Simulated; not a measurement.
# Li2Pt4, HSE06: a self-consistent calculation at fixed positions

Program: an electronic-structure code (development build), plane waves with its own PAW datasets. The cell is strained, with displaced atoms. It was generated, and needn't be a real material.

## Input

Lengths are in Å, energies in eV and positions fractional. Keys for the starting density, mixing and convergence are left out.

```yaml
crystal:
  lattice:
    - [-0.027751, 3.953733, 3.901346]
    - [3.857416, 0.04863, 3.824965]
    - [3.863008, 3.882943, 0.043039]
  atoms:
    - { symbol: Li, position: [0.052391, 0.968809, 0.992264] }
    - { symbol: Li, position: [0.23857, 0.295928, 0.220728] }
    - { symbol: Pt, position: [0.662463, 0.599669, 0.608974] }
    - { symbol: Pt, position: [0.058904, 0.645187, 0.646117] }
    - { symbol: Pt, position: [0.647298, 0.580277, 0.099745] }
    - { symbol: Pt, position: [0.585713, 0.148909, 0.677475] }
kpoints:
  mp_grid: { grid: [2, 3, 3], shift: [0, 0, 0] }
magnetization:
  spin_polarized: false
scf:
  occupations: { method: fermi_dirac }
hamiltonian:
  pseudopotentials: { kind: paw }
  xc: hse06
basis:
  ecutwfc: 420
```

## Result

The hybrid ran on the mesh above. Its free energy and density were then corrected to a 4×4×4 mesh, by adding the change that a PBE run showed between the two meshes.

- Free energy: -50510.6641 eV per cell, -8418.4440 eV per atom (its zero depends on the PAW datasets)
- Valence electrons: 78
- k-points at the start of the run: 10
- Spin: not polarised

Electrons near each atom are the smooth valence density's integral over a sphere (radii in Å: Li 1.40, Pt 1.40). The spheres may overlap, only waves up to 11 Å⁻¹ are summed, and the values aren't ionic charges.

| Atom | Electrons |
|---|---|
| Li 1 | 2.41 |
| Li 2 | 2.43 |
| Pt 3 | 17.05 |
| Pt 4 | 17.09 |
| Pt 5 | 17.05 |
| Pt 6 | 16.94 |

Long-wave Fourier components of the smooth valence density, as its integral over the cell times exp(-iG·r), in electrons:

| h k l | d, Å | Re | Im |
|---|---|---|---|
| 1 0 0 | 4.536 | -12.8 | 22.8 |
| 1 1 1 | 4.492 | -15.0 | -19.2 |
| 0 0 1 | 4.426 | -11.6 | 22.5 |
| 0 1 0 | 4.418 | -22.5 | 13.2 |
| 1 0 1 | 3.893 | -6.82 | -1.49 |
| 0 1 1 | 3.874 | 0.44 | -1.15 |
| 1 1 0 | 3.840 | -4.14 | -0.27 |
| 2 1 1 | 2.777 | 4.86 | -2.30 |
| 1 -1 0 | 2.753 | 3.59 | -17.2 |
| 1 0 -1 | 2.739 | 2.88 | -1.00 |
| 1 1 2 | 2.738 | 2.89 | -10.5 |
| 1 2 1 | 2.716 | 2.45 | 7.18 |
| 0 1 -1 | 2.693 | 3.23 | -2.73 |
| 2 0 1 | 2.369 | 7.33 | 13.8 |

This state isn't known to be the ground state.
